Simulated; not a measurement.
# As4B2Rb6, a composed functional: a self-consistent calculation at fixed positions

Program: an electronic-structure code (development build), plane waves with its own PAW datasets. The cell is a slab in vacuum. It was generated, and needn't be a real material.

## Input

Lengths are in Å, energies in eV and positions fractional. Keys for the starting density, mixing and convergence are left out.

```yaml
crystal:
  lattice:
    - [6.675747, 0.0, 0.0]
    - [-2.382172, -9.227868, 0.0]
    - [0.0, 0.0, 13.909008]
  atoms:
    - { symbol: As, position: [0.351599, 0.650749, 0.042825] }
    - { symbol: As, position: [0.1437, 0.935778, 0.160809] }
    - { symbol: As, position: [0.757172, 0.547301, 0.402831] }
    - { symbol: As, position: [0.974078, 0.282522, 0.285098] }
    - { symbol: B, position: [0.246364, 0.790978, 0.100746] }
    - { symbol: B, position: [0.858596, 0.410619, 0.349977] }
    - { symbol: Rb, position: [0.170876, 0.284768, 0.064956] }
    - { symbol: Rb, position: [0.932127, 0.931532, 0.376421] }
    - { symbol: Rb, position: [0.780154, 0.586227, 0.151476] }
    - { symbol: Rb, position: [0.424195, 0.142151, 0.335561] }
    - { symbol: Rb, position: [0.317192, 0.614269, 0.288043] }
    - { symbol: Rb, position: [0.681839, 0.070245, 0.107156] }
kpoints:
  mp_grid: { grid: [3, 2, 1], shift: [0.0, 0.0, 0.0] }
magnetization:
  spin_polarized: false
scf:
  occupations: { method: fermi_dirac }
  lower_state_search: "off"
hamiltonian:
  pseudopotentials: { kind: paw }
  xc: { exchange: { b88: 0.57, rpw86: 0.43 }, correlation: pbesol }
basis:
  ecutwfc: 420
```

## Result

- Free energy: -39631.3866 eV per cell, -3302.6155 eV per atom (its zero depends on the PAW datasets)
- Energy extrapolated to zero smearing: -39631.3716 eV per cell
- Valence electrons: 120
- k-points at the start of the run: 4
- Spin: not polarised

Electrons near each atom are the smooth valence density's integral over a sphere (radii in Å: As 1.40, B 1.15, Rb 1.40). The spheres may overlap, only waves up to 11 Å⁻¹ are summed, and the values aren't ionic charges.

| Atom | Electrons |
|---|---|
| As 1 | 14.26 |
| As 2 | 14.28 |
| As 3 | 14.34 |
| As 4 | 14.34 |
| B 5 | 2.96 |
| B 6 | 3.16 |
| Rb 7 | 7.46 |
| Rb 8 | 7.46 |
| Rb 9 | 7.46 |
| Rb 10 | 7.46 |
| Rb 11 | 7.47 |
| Rb 12 | 7.46 |

Long-wave Fourier components of the smooth valence density, as its integral over the cell times exp(-iG·r), in electrons:

| h k l | d, Å | Re | Im |
|---|---|---|---|
| 0 0 1 | 13.909 | 14.4 | -80.7 |
| 0 1 0 | 9.228 | -9.03 | 4.24 |
| 0 1 1 | 7.689 | 3.97 | 10.9 |
| 0 1 -1 | 7.689 | 9.87 | 8.02 |
| 0 0 2 | 6.955 | -7.97 | -3.08 |
| 1 0 0 | 6.464 | 15.5 | -6.15 |
| 1 -1 0 | 6.053 | -0.80 | 0.27 |
| 1 0 1 | 5.862 | -8.50 | -43.4 |
| 1 0 -1 | 5.862 | -5.05 | -9.89 |
| 0 1 2 | 5.554 | 2.52 | -0.93 |
| 0 1 -2 | 5.554 | -19.4 | 28.3 |
| 1 -1 1 | 5.550 | -9.84 | 20.6 |
| 1 -1 -1 | 5.550 | -2.06 | 17.3 |
| 1 1 0 | 4.764 | 15.0 | -24.1 |

This state isn't known to be the ground state.
